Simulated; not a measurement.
# Cs2H2, r2SCAN: a self-consistent calculation at fixed positions

Program: an electronic-structure code (development build), plane waves with its own PAW datasets. The cell is strained, with displaced atoms. It was generated, and needn't be a real material.

## Input

Lengths are in Å, energies in eV and positions fractional. Keys for the starting density, mixing and convergence are left out.

```yaml
crystal:
  lattice:
    - [-3.1337, -0.037082, 3.037084]
    - [3.127794, -0.000201, 3.031178]
    - [0.036881, 6.300125, -0.037284]
  atoms:
    - { symbol: Cs, position: [0.983813, 0.016528, 0.985709] }
    - { symbol: Cs, position: [0.446047, 0.499432, 0.502244] }
    - { symbol: H, position: [0.005889, 0.972405, 0.504156] }
    - { symbol: H, position: [0.487515, 0.539247, 0.016821] }
kpoints:
  mp_grid: { grid: [4, 4, 3], shift: [0.5, 0.5, 0.0] }
magnetization:
  spin_polarized: false
scf:
  occupations: { method: gaussian, width: 0.0462 }
  lower_state_search: "off"
hamiltonian:
  pseudopotentials: { kind: paw }
  xc: r2scan
basis:
  ecutwfc: 500
```

## Result

- Free energy: -11404.6935 eV per cell, -2851.1734 eV per atom (its zero depends on the PAW datasets)
- Energy extrapolated to zero smearing: -11404.6935 eV per cell
- Valence electrons: 20
- k-points at the start of the run: 24
- Spin: not polarised

Electrons near each atom are the smooth valence density's integral over a sphere (radii in Å: Cs 1.40, H 0.66). The spheres may overlap, only waves up to 11 Å⁻¹ are summed, and the values aren't ionic charges.

| Atom | Electrons |
|---|---|
| Cs 1 | 6.69 |
| Cs 2 | 6.69 |
| H 3 | 0.62 |
| H 4 | 0.61 |

Long-wave Fourier components of the smooth valence density, as its integral over the cell times exp(-iG·r), in electrons:

| h k l | d, Å | Re | Im |
|---|---|---|---|
| 0 0 1 | 6.300 | -0.03 | 0.60 |
| 1 0 0 | 4.361 | 0.26 | -1.30 |
| 0 1 0 | 4.353 | -0.01 | -0.10 |
| 1 0 -1 | 3.614 | 5.95 | 1.28 |
| 0 1 -1 | 3.582 | 6.05 | -0.76 |
| 0 1 1 | 3.581 | 6.17 | 0.09 |
| 1 0 1 | 3.558 | 5.76 | 2.11 |
| 0 0 2 | 3.150 | 8.39 | 0.26 |
| 1 -1 0 | 3.131 | 8.08 | 1.85 |
| 1 1 0 | 3.034 | 7.75 | 1.01 |
| 1 -1 -1 | 2.817 | 0.07 | -0.12 |
| 1 -1 1 | 2.791 | 0.01 | 0.31 |
| 1 1 -1 | 2.746 | 0.15 | -1.27 |
| 1 1 1 | 2.721 | 0.09 | -0.85 |

This state isn't known to be the ground state.
